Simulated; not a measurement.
# Rb2CrCl4, a composed functional: a self-consistent calculation at fixed positions

Program: an electronic-structure code (development build), plane waves with its own PAW datasets. The cell is a slab in vacuum. It was generated, and needn't be a real material.

## Input

Lengths are in Å, energies in eV and positions fractional. Keys for the starting density, mixing and convergence are left out.

```yaml
crystal:
  lattice:
    - [5.140643, 0.0, 0.0]
    - [-0.020913, -5.160821, 0.0]
    - [0.0, 0.0, 16.522847]
  atoms:
    - { symbol: Rb, position: [0.558595, 0.58338, 0.202185] }
    - { symbol: Rb, position: [0.076384, 0.069934, 0.413926] }
    - { symbol: Cr, position: [0.07082, 0.089093, 0.064139] }
    - { symbol: Cl, position: [0.560179, 0.080004, 0.399934] }
    - { symbol: Cl, position: [0.067285, 0.591193, 0.397842] }
    - { symbol: Cl, position: [0.065331, 0.580878, 0.212742] }
    - { symbol: Cl, position: [0.582818, 0.083462, 0.209532] }
kpoints:
  mp_grid: { grid: [4, 4, 1], shift: [0.5, 0.5, 0.0] }
magnetization:
  spin_polarized: false
scf:
  occupations: { method: fermi_dirac, width: 0.072 }
  lower_state_search: "off"
hamiltonian:
  pseudopotentials: { kind: paw }
  xc:
    exchange: { pbe: { weight: 1.0, kappa: 0.96, mu: 0.2624 } }
    correlation: pbe
basis:
  ecutwfc: 420
```

## Result

- Free energy: -14336.9480 eV per cell, -2048.1354 eV per atom (its zero depends on the PAW datasets)
- Energy extrapolated to zero smearing: -14336.7134 eV per cell
- Valence electrons: 60
- k-points at the start of the run: 8
- Spin: not polarised

Electrons near each atom are the smooth valence density's integral over a sphere (radii in Å: Rb 1.40, Cr 1.40, Cl 1.28). The spheres may overlap, only waves up to 11 Å⁻¹ are summed, and the values aren't ionic charges.

| Atom | Electrons |
|---|---|
| Rb 1 | 7.75 |
| Rb 2 | 7.70 |
| Cr 3 | 12.49 |
| Cl 4 | 6.21 |
| Cl 5 | 6.21 |
| Cl 6 | 6.23 |
| Cl 7 | 6.23 |

Long-wave Fourier components of the smooth valence density, as its integral over the cell times exp(-iG·r), in electrons:

| h k l | d, Å | Re | Im |
|---|---|---|---|
| 0 0 1 | 16.523 | -0.17 | -39.8 |
| 0 0 2 | 8.261 | -1.55 | -0.61 |
| 0 0 3 | 5.508 | -5.04 | -16.2 |
| 0 1 0 | 5.161 | 10.2 | -5.40 |
| 1 0 0 | 5.141 | 10.3 | -5.32 |
| 0 1 1 | 4.926 | 1.76 | -4.17 |
| 0 1 -1 | 4.926 | 2.87 | -1.22 |
| 1 0 1 | 4.909 | 2.23 | -2.57 |
| 1 0 -1 | 4.909 | 4.00 | 0.48 |
| 0 1 2 | 4.377 | 12.8 | -6.83 |
| 0 1 -2 | 4.377 | 14.4 | -8.58 |
| 1 0 2 | 4.365 | 14.3 | -6.22 |
| 1 0 -2 | 4.365 | 12.9 | -7.35 |
| 0 0 4 | 4.131 | -4.36 | 13.3 |

This state isn't known to be the ground state.
